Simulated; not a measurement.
# Ag3Y3Mg3, PBE: a self-consistent calculation at fixed positions

Program: an electronic-structure code (development build), plane waves with its own PAW datasets. The cell is a known structure type with other elements put in, then strained and with its atoms displaced. It was generated, and needn't be a real material.

## Input

Lengths are in Å, energies in eV and positions fractional. Keys for the starting density, mixing and convergence are left out.

```yaml
crystal:
  lattice:
    - [3.519278, 6.309494, 0.119997]
    - [-3.627268, 6.371843, 0.089342]
    - [0.018783, 0.074055, 4.414828]
  atoms:
    - { symbol: Ag, position: [0.315624, 0.335912, 0.536867] }
    - { symbol: Ag, position: [0.688049, 0.613692, 0.52242] }
    - { symbol: "Y", position: [0.57827, 0.463406, 0.003554] }
    - { symbol: "Y", position: [0.44055, 0.988811, 0.968971] }
    - { symbol: "Y", position: [0.975067, 0.583396, 0.004589] }
    - { symbol: Ag, position: [0.990717, 0.008913, 0.01509] }
    - { symbol: Mg, position: [0.227964, 0.762921, 0.500091] }
    - { symbol: Mg, position: [0.778957, 0.963928, 0.550112] }
    - { symbol: Mg, position: [0.990504, 0.282068, 0.459229] }
kpoints:
  mp_grid: { grid: [3, 3, 4], shift: [0.5, 0.5, 0.0] }
magnetization:
  spin_polarized: false
scf:
  occupations: { method: fermi_dirac }
  lower_state_search: "off"
hamiltonian:
  pseudopotentials: { kind: paw }
  xc: pbe
basis:
  ecutwfc: 420
```

## Result

- Free energy: -40089.7727 eV per cell, -4454.4192 eV per atom (its zero depends on the PAW datasets)
- Energy extrapolated to zero smearing: -40089.6439 eV per cell
- Valence electrons: 120
- k-points at the start of the run: 19
- Spin: not polarised

Electrons near each atom are the smooth valence density's integral over a sphere (radii in Å: Ag 1.40, Y 1.40, Mg 1.40). The spheres may overlap, only waves up to 11 Å⁻¹ are summed, and the values aren't ionic charges.

| Atom | Electrons |
|---|---|
| Ag 1 | 18.17 |
| Ag 2 | 18.42 |
| Y 3 | 8.92 |
| Y 4 | 8.84 |
| Y 5 | 8.93 |
| Ag 6 | 18.15 |
| Mg 7 | 9.05 |
| Mg 8 | 9.05 |
| Mg 9 | 9.32 |

Long-wave Fourier components of the smooth valence density, as its integral over the cell times exp(-iG·r), in electrons:

| h k l | d, Å | Re | Im |
|---|---|---|---|
| 1 1 0 | 6.337 | 1.22 | -4.64 |
| 0 1 0 | 6.271 | -4.52 | 0.82 |
| 1 0 0 | 6.178 | 8.26 | 4.00 |
| 0 0 1 | 4.413 | -17.0 | 5.85 |
| 1 1 1 | 3.679 | 10.5 | -5.18 |
| 1 2 0 | 3.665 | 23.8 | 17.6 |
| 1 0 1 | 3.632 | 9.65 | -3.94 |
| 0 1 1 | 3.624 | 19.1 | 1.75 |
| 2 1 0 | 3.609 | 29.0 | 0.76 |
| 0 1 -1 | 3.594 | 21.2 | 2.33 |
| 1 -1 0 | 3.573 | 28.1 | -0.15 |
| 1 1 -1 | 3.566 | 19.4 | 4.46 |
| 1 0 -1 | 3.551 | 10.5 | 8.27 |
| 2 2 0 | 3.169 | 3.72 | -4.38 |

This state isn't known to be the ground state.
